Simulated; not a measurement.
# TlRb2F6Rh, r2SCAN: a self-consistent calculation at fixed positions

Program: an electronic-structure code (development build), plane waves with its own PAW datasets. The cell is a known structure type with other elements put in, at an estimated volume. It was generated, and needn't be a real material.

## Input

Lengths are in Å, energies in eV and positions fractional. Keys for the starting density, mixing and convergence are left out.

```yaml
crystal:
  lattice:
    - [0.0, 4.652947, 4.652947]
    - [4.652947, 0.0, 4.652947]
    - [4.652947, 4.652947, 0.0]
  atoms:
    - { symbol: Tl, position: [0.5, 0.5, 0.5] }
    - { symbol: Rb, position: [0.25, 0.25, 0.25] }
    - { symbol: Rb, position: [0.75, 0.75, 0.75] }
    - { symbol: F, position: [0.782, 0.218, 0.218] }
    - { symbol: F, position: [0.218, 0.782, 0.218] }
    - { symbol: F, position: [0.218, 0.782, 0.782] }
    - { symbol: F, position: [0.782, 0.218, 0.782] }
    - { symbol: F, position: [0.218, 0.218, 0.782] }
    - { symbol: F, position: [0.782, 0.782, 0.218] }
    - { symbol: Rh, position: [0.0, 0.0, 0.0] }
kpoints:
  mp_grid: { grid: [4, 4, 4], shift: [0.0, 0.0, 0.0] }
magnetization:
  spin_polarized: false
scf:
  occupations: { method: fermi_dirac }
  lower_state_search: "off"
hamiltonian:
  pseudopotentials: { kind: paw }
  xc: r2scan
basis:
  ecutwfc: 500
```

## Result

- Free energy: -29294.5678 eV per cell, -2929.4568 eV per atom (its zero depends on the PAW datasets)
- Energy extrapolated to zero smearing: -29294.5678 eV per cell
- Valence electrons: 90
- k-points at the start of the run: 8
- Spin: not polarised

Electrons near each atom are the smooth valence density's integral over a sphere (radii in Å: Tl 1.40, Rb 1.40, F 0.96, Rh 1.40). The spheres may overlap, only waves up to 11 Å⁻¹ are summed, and the values aren't ionic charges.

| Atom | Electrons |
|---|---|
| Tl 1 | 11.15 |
| Rb 2 | 7.42 |
| Rb 3 | 7.42 |
| F 4 | 6.70 |
| F 5 | 6.70 |
| F 6 | 6.70 |
| F 7 | 6.70 |
| F 8 | 6.70 |
| F 9 | 6.70 |
| Rh 10 | 16.32 |

Long-wave Fourier components of the smooth valence density, as its integral over the cell times exp(-iG·r), in electrons:

| h k l | d, Å | Re | Im |
|---|---|---|---|
| 0 1 0 | 5.373 | 11.9 | 0.00 |
| 1 0 0 | 5.373 | 11.9 | 0.00 |
| 1 1 1 | 5.373 | 11.9 | 0.00 |
| 0 0 1 | 5.373 | 11.9 | 0.00 |
| 0 1 1 | 4.653 | 24.7 | 0.00 |
| 1 0 1 | 4.653 | 24.7 | 0.00 |
| 1 1 0 | 4.653 | 24.7 | 0.00 |
| 0 1 -1 | 3.290 | 18.4 | 0.00 |
| 1 0 -1 | 3.290 | 18.4 | 0.00 |
| 1 1 2 | 3.290 | 18.4 | 0.00 |
| 1 2 1 | 3.290 | 18.4 | 0.00 |
| 1 -1 0 | 3.290 | 18.4 | 0.00 |
| 2 1 1 | 3.290 | 18.4 | 0.00 |
| 0 2 1 | 2.806 | 1.65 | 0.00 |

This state isn't known to be the ground state.
